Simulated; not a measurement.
# Pr3Tl, PBE: a self-consistent calculation at fixed positions

Program: an electronic-structure code (development build), plane waves with its own PAW datasets. The cell is a known structure type with other elements put in, then strained and with its atoms displaced. It was generated, and needn't be a real material.

## Input

Lengths are in Å, energies in eV and positions fractional. Keys for the starting density, mixing and convergence are left out.

```yaml
crystal:
  lattice:
    - [4.721993, -0.084103, 0.061304]
    - [-0.084103, 4.830569, 0.072349]
    - [0.061304, 0.072349, 4.979398]
  atoms:
    - { symbol: Pr, position: [0.992045, 0.5112, 0.506744] }
    - { symbol: Pr, position: [0.466538, 0.026024, 0.503676] }
    - { symbol: Pr, position: [0.499443, 0.47883, 0.033006] }
    - { symbol: Tl, position: [0.987382, 0.012988, 0.983799] }
kpoints:
  mp_grid: { grid: [4, 4, 4], shift: [0.0, 0.5, 0.0] }
magnetization:
  spin_polarized: false
scf:
  occupations: { method: fermi_dirac }
  lower_state_search: "off"
hamiltonian:
  pseudopotentials: { kind: paw }
  xc: pbe
basis:
  ecutwfc: 420
```

## Result

- Free energy: -32247.2121 eV per cell, -8061.8030 eV per atom (its zero depends on the PAW datasets)
- Energy extrapolated to zero smearing: -32246.6860 eV per cell
- Valence electrons: 52
- k-points at the start of the run: 32
- Spin: not polarised

Electrons near each atom are the smooth valence density's integral over a sphere (radii in Å: Pr 1.40, Tl 1.40). The spheres may overlap, only waves up to 11 Å⁻¹ are summed, and the values aren't ionic charges.

| Atom | Electrons |
|---|---|
| Pr 1 | 10.56 |
| Pr 2 | 10.57 |
| Pr 3 | 10.55 |
| Tl 4 | 11.44 |

Long-wave Fourier components of the smooth valence density, as its integral over the cell times exp(-iG·r), in electrons:

| h k l | d, Å | Re | Im |
|---|---|---|---|
| 0 0 1 | 4.976 | 0.64 | -0.28 |
| 0 1 0 | 4.827 | 0.87 | -2.90 |
| 1 0 0 | 4.719 | 1.10 | -0.68 |
| 0 1 1 | 3.518 | 1.40 | 1.19 |
| 1 0 1 | 3.470 | 1.21 | 4.04 |
| 1 -1 0 | 3.436 | 1.67 | -2.83 |
| 0 1 -1 | 3.414 | 1.67 | -2.89 |
| 1 0 -1 | 3.380 | 1.34 | -0.64 |
| 1 1 0 | 3.315 | 1.32 | 0.71 |
| 1 -1 -1 | 2.831 | 21.2 | 3.58 |
| 1 -1 1 | 2.824 | 20.8 | 2.13 |
| 1 1 1 | 2.810 | 21.4 | 0.06 |
| 1 1 -1 | 2.711 | 19.9 | 1.40 |
| 0 0 2 | 2.488 | 17.2 | -1.03 |

This state isn't known to be the ground state.
